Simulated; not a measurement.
# Zn2Al2Se4, r2SCAN: a self-consistent calculation at fixed positions

Program: an electronic-structure code (development build), plane waves with its own PAW datasets. The cell is a known structure type with other elements put in, at an estimated volume, with no exact symmetry. It was generated, and needn't be a real material.

## Input

Lengths are in Å, energies in eV and positions fractional. Keys for the starting density, mixing and convergence are left out.

```yaml
crystal:
  lattice:
    - [0.02506491, 5.7905864, 0.02463723]
    - [5.78514352, 0.02506491, -0.03182615]
    - [2.93377367, 2.88563299, -5.19149782]
  atoms:
    - { symbol: Zn, position: [0.950285, 0.007448, 0.026642] }
    - { symbol: Zn, position: [0.738528, 0.192225, 0.490581] }
    - { symbol: Al, position: [0.514982, 0.50531, 0.990389] }
    - { symbol: Al, position: [0.240044, 0.698029, 0.518399] }
    - { symbol: Se, position: [0.353315, 0.419654, 0.737537] }
    - { symbol: Se, position: [0.581328, 0.10404, 0.249548] }
    - { symbol: Se, position: [0.862026, 0.828536, 0.797949] }
    - { symbol: Se, position: [0.139923, 0.678796, 0.232138] }
kpoints:
  mp_grid: { grid: [4, 4, 4], shift: [0.0, 0.0, 0.0] }
magnetization:
  spin_polarized: false
scf:
  occupations: { method: fermi_dirac }
  lower_state_search: "off"
hamiltonian:
  pseudopotentials: { kind: paw }
  xc: r2scan
basis:
  ecutwfc: 500
```

## Result

- Free energy: -29645.9685 eV per cell, -3705.7461 eV per atom (its zero depends on the PAW datasets)
- Energy extrapolated to zero smearing: -29645.8878 eV per cell
- Valence electrons: 94
- k-points at the start of the run: 36
- Spin: not polarised

Electrons near each atom are the smooth valence density's integral over a sphere (radii in Å: Zn 1.40, Al 1.40, Se 1.40). The spheres may overlap, only waves up to 11 Å⁻¹ are summed, and the values aren't ionic charges.

| Atom | Electrons |
|---|---|
| Zn 1 | 11.53 |
| Zn 2 | 11.16 |
| Al 3 | 2.37 |
| Al 4 | 2.95 |
| Se 5 | 15.45 |
| Se 6 | 15.41 |
| Se 7 | 15.36 |
| Se 8 | 15.25 |

Long-wave Fourier components of the smooth valence density, as its integral over the cell times exp(-iG·r), in electrons:

| h k l | d, Å | Re | Im |
|---|---|---|---|
| 0 0 1 | 5.188 | 4.45 | -2.63 |
| 0 1 1 | 5.076 | 5.91 | 0.33 |
| 1 0 0 | 5.075 | 5.00 | 7.67 |
| 1 0 1 | 5.038 | 11.4 | -0.87 |
| 0 1 0 | 5.029 | 11.2 | 0.91 |
| 1 1 1 | 4.110 | -0.64 | -3.08 |
| 1 -1 0 | 4.075 | -1.12 | 4.03 |
| 1 -1 -1 | 3.226 | 24.9 | -43.6 |
| 1 1 2 | 3.224 | 17.1 | -40.2 |
| 1 1 0 | 3.219 | 15.2 | 48.8 |
| 1 -1 1 | 3.183 | 12.6 | 41.1 |
| 0 1 2 | 2.983 | 8.19 | -10.4 |
| 1 0 -1 | 2.980 | 12.7 | -4.51 |
| 1 0 2 | 2.958 | 1.79 | 15.8 |

This state isn't known to be the ground state.
